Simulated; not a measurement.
# F2O2Br2Pb4, PBE: a self-consistent calculation at fixed positions

Program: an electronic-structure code (development build), plane waves with its own PAW datasets. The cell is a known structure type with other elements put in, at an estimated volume. It was generated, and needn't be a real material.

## Input

Lengths are in Å, energies in eV and positions fractional. Keys for the starting density, mixing and convergence are left out.

```yaml
crystal:
  lattice:
    - [-5.818092, 0.0, 0.0]
    - [0.0, -5.792603, 0.0]
    - [0.0, 2.896301, 6.342439]
  atoms:
    - { symbol: F, position: [0.5, 0.25, 0.5] }
    - { symbol: F, position: [0.5, 0.75, 0.5] }
    - { symbol: O, position: [0.0, 0.25, 0.5] }
    - { symbol: O, position: [0.0, 0.75, 0.5] }
    - { symbol: Br, position: [0.7773, 0.25, 0.0] }
    - { symbol: Br, position: [0.2227, 0.75, 0.0] }
    - { symbol: Pb, position: [0.77954, 0.89651, 0.29302] }
    - { symbol: Pb, position: [0.22046, 0.39651, 0.29302] }
    - { symbol: Pb, position: [0.77954, 0.60349, 0.70698] }
    - { symbol: Pb, position: [0.22046, 0.10349, 0.70698] }
kpoints:
  mp_grid: { grid: [3, 4, 3], shift: [0.0, 0.0, 0.0] }
magnetization:
  spin_polarized: false
scf:
  occupations: { method: cold, width: 0.1227 }
  lower_state_search: "off"
hamiltonian:
  pseudopotentials: { kind: paw }
  xc: pbe
basis:
  ecutwfc: 420
```

## Result

- Free energy: -55948.0362 eV per cell, -5594.8036 eV per atom (its zero depends on the PAW datasets)
- Energy extrapolated to zero smearing: -55948.0362 eV per cell
- Valence electrons: 96
- k-points at the start of the run: 14
- Spin: not polarised

Electrons near each atom are the smooth valence density's integral over a sphere (radii in Å: F 0.96, O 0.95, Br 1.40, Pb 1.40). The spheres may overlap, only waves up to 11 Å⁻¹ are summed, and the values aren't ionic charges.

| Atom | Electrons |
|---|---|
| F 1 | 6.67 |
| F 2 | 6.67 |
| O 3 | 5.62 |
| O 4 | 5.62 |
| Br 5 | 6.07 |
| Br 6 | 6.07 |
| Pb 7 | 11.86 |
| Pb 8 | 11.86 |
| Pb 9 | 11.86 |
| Pb 10 | 11.86 |

Long-wave Fourier components of the smooth valence density, as its integral over the cell times exp(-iG·r), in electrons:

| h k l | d, Å | Re | Im |
|---|---|---|---|
| 0 0 1 | 6.342 | -25.6 | 0.00 |
| 1 0 0 | 5.818 | 8.34 | 0.00 |
| 1 0 1 | 4.287 | 1.54 | 0.00 |
| 1 0 -1 | 4.287 | 1.54 | 0.00 |
| 1 1 0 | 3.906 | -13.9 | 0.00 |
| 1 1 -1 | 3.906 | -13.9 | 0.00 |
| 1 -1 0 | 3.906 | 13.9 | 0.00 |
| 1 -1 1 | 3.906 | 13.9 | 0.00 |
| 0 0 2 | 3.171 | -0.09 | 0.00 |
| 1 1 1 | 2.945 | 32.1 | 0.00 |
| 1 1 -2 | 2.945 | 32.1 | 0.00 |
| 1 -1 2 | 2.945 | -32.1 | 0.00 |
| 1 -1 -1 | 2.945 | -32.1 | 0.00 |
| 2 0 0 | 2.909 | -12.4 | 0.00 |

This state isn't known to be the ground state.
